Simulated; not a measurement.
# V2O2, r2SCAN +U: a self-consistent calculation at fixed positions

Program: an electronic-structure code (development build), plane waves with its own PAW datasets. The cell is a known structure type with other elements put in, at an estimated volume. It was generated, and needn't be a real material.

## Input

Lengths are in Å, energies in eV and positions fractional. Keys for the starting density, mixing and convergence are left out.

```yaml
crystal:
  lattice:
    - [4.29954063, 2.14977032, 2.14977032]
    - [2.14977032, 4.29954063, 2.14977032]
    - [2.14977032, 2.14977032, 4.29954063]
  atoms:
    - { symbol: V, position: [0.0, 0.0, 0.0], spin: 3.0 }
    - { symbol: V, position: [0.5, 0.5, 0.5], spin: -3.0 }
    - { symbol: O, position: [0.25, 0.25, 0.25] }
    - { symbol: O, position: [0.75, 0.75, 0.75] }
kpoints:
  mp_grid: { grid: [7, 7, 7], shift: [0.5, 0.5, 0.5] }
magnetization:
  spin_polarized: true
scf:
  occupations: { method: fermi_dirac }
hamiltonian:
  pseudopotentials: { kind: paw }
  xc: r2scan
  hubbard:
    projectors: all-electron-ortho-atomic
    sites: [{ species: V, l: d, u_eff: 2.44 }]
basis:
  ecutwfc: 500
```

## Result

- Free energy: -6973.0252 eV per cell, -1743.2563 eV per atom (its zero depends on the PAW datasets)
- Energy extrapolated to zero smearing: -6973.0252 eV per cell
- Valence electrons: 38
- k-points at the start of the run: 44
- Spin: collinear
- Total spin moment of the cell: about 0.0 μB

Electrons near each atom are the smooth valence density's integral over a sphere (radii in Å: V 1.40, O 0.95). The spheres may overlap, only waves up to 11 Å⁻¹ are summed, and the values aren't ionic charges. The spin moments are the program's own, from other spheres that don't overlap.

| Atom | Electrons | Spin moment, μB |
|---|---|---|
| V 1 | 12.40 | 2.26 |
| V 2 | 12.40 | -2.26 |
| O 3 | 5.83 | 0.00 |
| O 4 | 5.83 | 0.00 |

Long-wave Fourier components of the smooth valence density, as its integral over the cell times exp(-iG·r), in electrons:

| h k l | d, Å | Re | Im |
|---|---|---|---|
| 2 2 2 | 2.482 | 6.72 | 0.00 |
| 1 0 1 | 2.482 | 6.71 | 0.00 |
| 1 1 0 | 2.482 | 6.71 | 0.00 |
| 0 1 1 | 2.482 | 6.71 | 0.00 |
| 1 1 2 | 2.150 | 19.3 | 0.00 |
| 1 2 1 | 2.150 | 19.3 | 0.00 |
| 2 1 1 | 2.150 | 19.3 | 0.00 |
| 3 2 3 | 1.520 | 11.6 | 0.00 |
| 3 3 2 | 1.520 | 11.6 | 0.00 |
| 2 3 3 | 1.520 | 11.6 | 0.00 |
| 0 1 -1 | 1.520 | 11.6 | 0.00 |
| 1 0 -1 | 1.520 | 11.6 | 0.00 |
| 1 -1 0 | 1.520 | 11.6 | 0.00 |
| 3 3 4 | 1.296 | 3.08 | 0.00 |

This state isn't known to be the ground state.
